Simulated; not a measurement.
# MgN2Cu2, a composed functional: a self-consistent calculation at fixed positions

Program: an electronic-structure code (development build), plane waves with its own PAW datasets. The cell is a known structure type with other elements put in, at an estimated volume. It was generated, and needn't be a real material.

## Input

Lengths are in Å, energies in eV and positions fractional. Keys for the starting density, mixing and convergence are left out.

```yaml
crystal:
  lattice:
    - [1.569663, 2.718731, 0.0]
    - [-1.569663, 2.718731, 0.0]
    - [0.0, 0.0, 5.40483]
  atoms:
    - { symbol: Mg, position: [0.0, 0.0, 0.0] }
    - { symbol: "N", position: [0.33333, 0.33334, 0.2759] }
    - { symbol: "N", position: [0.66667, 0.66666, 0.7241] }
    - { symbol: Cu, position: [0.33333, 0.33334, 0.622] }
    - { symbol: Cu, position: [0.66667, 0.66666, 0.378] }
kpoints:
  mp_grid: { grid: [7, 7, 4], shift: [0.0, 0.0, 0.5] }
magnetization:
  spin_polarized: false
scf:
  occupations: { method: fermi_dirac, width: 0.0183 }
  lower_state_search: "off"
hamiltonian:
  pseudopotentials: { kind: paw }
  xc:
    exchange: { pbe: { weight: 1.0, kappa: 0.718, mu: 0.1283 } }
    correlation: { pbe: { weight: 1.0, beta: 0.0846 } }
basis:
  ecutwfc: 420
```

## Result

- Free energy: -15824.2224 eV per cell, -3164.8445 eV per atom (its zero depends on the PAW datasets)
- Energy extrapolated to zero smearing: -15824.2182 eV per cell
- Valence electrons: 58
- k-points at the start of the run: 24
- Spin: not polarised

Electrons near each atom are the smooth valence density's integral over a sphere (radii in Å: Mg 1.40, N 1.02, Cu 1.40). The spheres may overlap, only waves up to 11 Å⁻¹ are summed, and the values aren't ionic charges.

| Atom | Electrons |
|---|---|
| Mg 1 | 9.26 |
| N 2 | 5.02 |
| N 3 | 5.02 |
| Cu 4 | 20.34 |
| Cu 5 | 20.34 |

Long-wave Fourier components of the smooth valence density, as its integral over the cell times exp(-iG·r), in electrons:

| h k l | d, Å | Re | Im |
|---|---|---|---|
| 0 0 1 | 5.405 | -17.6 | 0.00 |
| 0 1 0 | 2.719 | -10.2 | 0.00 |
| 1 0 0 | 2.719 | -10.2 | 0.00 |
| 1 1 0 | 2.719 | -10.2 | 0.00 |
| 0 0 2 | 2.702 | 1.92 | 0.00 |
| 0 1 1 | 2.429 | 27.1 | 0.00 |
| 0 1 -1 | 2.429 | 5.25 | 0.00 |
| 1 0 1 | 2.429 | 27.1 | 0.00 |
| 1 0 -1 | 2.429 | 5.25 | 0.00 |
| 1 1 1 | 2.429 | 5.25 | 0.00 |
| 1 1 -1 | 2.429 | 27.1 | 0.00 |
| 0 1 2 | 1.917 | -11.0 | 0.00 |
| 0 1 -2 | 1.917 | 24.9 | 0.00 |
| 1 0 2 | 1.917 | -11.0 | 0.00 |

This state isn't known to be the ground state.
